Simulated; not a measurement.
# Ti4Cl4O4, a composed functional: a self-consistent calculation at fixed positions

Program: an electronic-structure code (development build), plane waves with its own PAW datasets. The cell is strained, with displaced atoms. It was generated, and needn't be a real material.

## Input

Lengths are in Å, energies in eV and positions fractional. Keys for the starting density, mixing and convergence are left out.

```yaml
crystal:
  lattice:
    - [3.800875, 0.010365, -0.026331]
    - [0.018487, 6.634258, -0.043602]
    - [-0.055788, -0.051793, 8.00559]
  atoms:
    - { symbol: Ti, position: [0.995015, 0.232201, 0.113775] }
    - { symbol: Ti, position: [0.011186, 0.785666, 0.115747] }
    - { symbol: Ti, position: [0.490313, 0.999483, 0.889975] }
    - { symbol: Ti, position: [0.474061, 0.518129, 0.869332] }
    - { symbol: Cl, position: [0.018335, 0.998275, 0.316515] }
    - { symbol: Cl, position: [0.004959, 0.499613, 0.316808] }
    - { symbol: Cl, position: [0.464376, 0.25892, 0.6515] }
    - { symbol: Cl, position: [0.536408, 0.735849, 0.678942] }
    - { symbol: O, position: [0.963665, 0.015237, 0.936224] }
    - { symbol: O, position: [0.991307, 0.500065, 0.915513] }
    - { symbol: O, position: [0.520575, 0.249763, 0.066995] }
    - { symbol: O, position: [0.504222, 0.708596, 0.06907] }
kpoints:
  mp_grid: { grid: [5, 3, 3], shift: [0.0, 0.0, 0.5] }
magnetization:
  spin_polarized: false
scf:
  occupations: { method: gaussian, width: 0.2277 }
  lower_state_search: "off"
hamiltonian:
  pseudopotentials: { kind: paw }
  xc:
    exchange: { pbe: { weight: 1.0, kappa: 1.033, mu: 0.1363 } }
    correlation: lda
basis:
  ecutwfc: 420
```

## Result

- Free energy: -16604.0462 eV per cell, -1383.6705 eV per atom (its zero depends on the PAW datasets)
- Energy extrapolated to zero smearing: -16603.9544 eV per cell
- Valence electrons: 100
- k-points at the start of the run: 23
- Spin: not polarised

Electrons near each atom are the smooth valence density's integral over a sphere (radii in Å: Ti 1.40, Cl 1.28, O 0.95). The spheres may overlap, only waves up to 11 Å⁻¹ are summed, and the values aren't ionic charges.

| Atom | Electrons |
|---|---|
| Ti 1 | 11.65 |
| Ti 2 | 11.49 |
| Ti 3 | 11.41 |
| Ti 4 | 11.65 |
| Cl 5 | 6.44 |
| Cl 6 | 6.28 |
| Cl 7 | 6.25 |
| Cl 8 | 6.39 |
| O 9 | 5.84 |
| O 10 | 5.74 |
| O 11 | 5.78 |
| O 12 | 5.74 |

Long-wave Fourier components of the smooth valence density, as its integral over the cell times exp(-iG·r), in electrons:

| h k l | d, Å | Re | Im |
|---|---|---|---|
| 0 0 1 | 8.005 | 41.4 | 0.20 |
| 0 1 0 | 6.634 | 1.10 | 0.27 |
| 0 1 -1 | 5.141 | 3.89 | 4.46 |
| 0 1 1 | 5.075 | 1.83 | -2.89 |
| 0 0 2 | 4.002 | 5.05 | -0.82 |
| 1 0 0 | 3.801 | 0.28 | -0.65 |
| 1 0 -1 | 3.452 | 0.84 | 28.5 |
| 0 1 -2 | 3.447 | 4.55 | 0.10 |
| 1 0 1 | 3.415 | 1.08 | -26.6 |
| 0 1 2 | 3.407 | 1.43 | -4.11 |
| 0 2 0 | 3.317 | 1.43 | -3.51 |
| 1 1 0 | 3.305 | 3.84 | -0.23 |
| 1 -1 0 | 3.290 | 4.26 | 2.45 |
| 0 2 -1 | 3.078 | -0.79 | -16.5 |

This state isn't known to be the ground state.
